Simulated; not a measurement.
# Cd, a composed functional: a self-consistent calculation at fixed positions

Program: an electronic-structure code (development build), plane waves with its own PAW datasets. The cell is a known structure type with other elements put in, then strained and with its atoms displaced. It was generated, and needn't be a real material.

## Input

Lengths are in Å, energies in eV and positions fractional. Keys for the starting density, mixing and convergence are left out.

```yaml
crystal:
  lattice:
    - [0.019679, 2.221374, 2.234075]
    - [2.234991, 0.013797, 2.239957]
    - [2.227617, 2.219881, 0.021172]
  atoms:
    - { symbol: Cd, position: [0.039669, 0.974523, 0.009401] }
kpoints:
  mp_grid: { grid: [4, 4, 4], shift: [0, 0, 0] }
magnetization:
  spin_polarized: false
scf:
  occupations: { method: fermi_dirac, width: 0.0322 }
hamiltonian:
  pseudopotentials: { kind: paw }
  xc:
    exchange: pbe
    correlation: pbe
    exx: { coeff: 0.378, omega: 0.169 }
basis:
  ecutwfc: 420
```

## Result

The hybrid ran on the mesh above. Its free energy and density were then corrected to a 7×7×7 mesh, by adding the change that a PBE run showed between the two meshes.

- Free energy: -8260.0710 eV per cell, -8260.0710 eV per atom (its zero depends on the PAW datasets)
- Valence electrons: 20
- k-points at the start of the run: 36
- Spin: not polarised

Electrons near each atom are the smooth valence density's integral over a sphere (radii in Å: Cd 1.40). The spheres may overlap, only waves up to 11 Å⁻¹ are summed, and the values aren't ionic charges.

| Atom | Electrons |
|---|---|
| Cd 1 | 18.71 |

Long-wave Fourier components of the smooth valence density, as its integral over the cell times exp(-iG·r), in electrons:

| h k l | d, Å | Re | Im |
|---|---|---|---|
| 1 1 1 | 2.585 | 11.9 | -1.78 |
| 0 1 0 | 2.564 | 11.8 | 1.90 |
| 1 0 0 | 2.555 | 11.5 | -2.93 |
| 0 0 1 | 2.553 | 11.9 | -0.70 |
| 1 1 0 | 2.226 | 10.4 | -0.93 |
| 0 1 1 | 2.221 | 10.4 | 1.05 |
| 1 0 1 | 2.214 | 9.90 | -3.15 |
| 1 2 1 | 1.582 | 6.53 | 0.08 |
| 2 1 1 | 1.575 | 5.97 | -2.51 |
| 1 1 2 | 1.572 | 6.32 | -1.33 |
| 0 1 -1 | 1.564 | 6.25 | 1.39 |
| 1 -1 0 | 1.564 | 5.87 | -2.55 |
| 1 0 -1 | 1.563 | 6.27 | -1.21 |
| 2 2 1 | 1.349 | 4.52 | -1.09 |

This state isn't known to be the ground state.
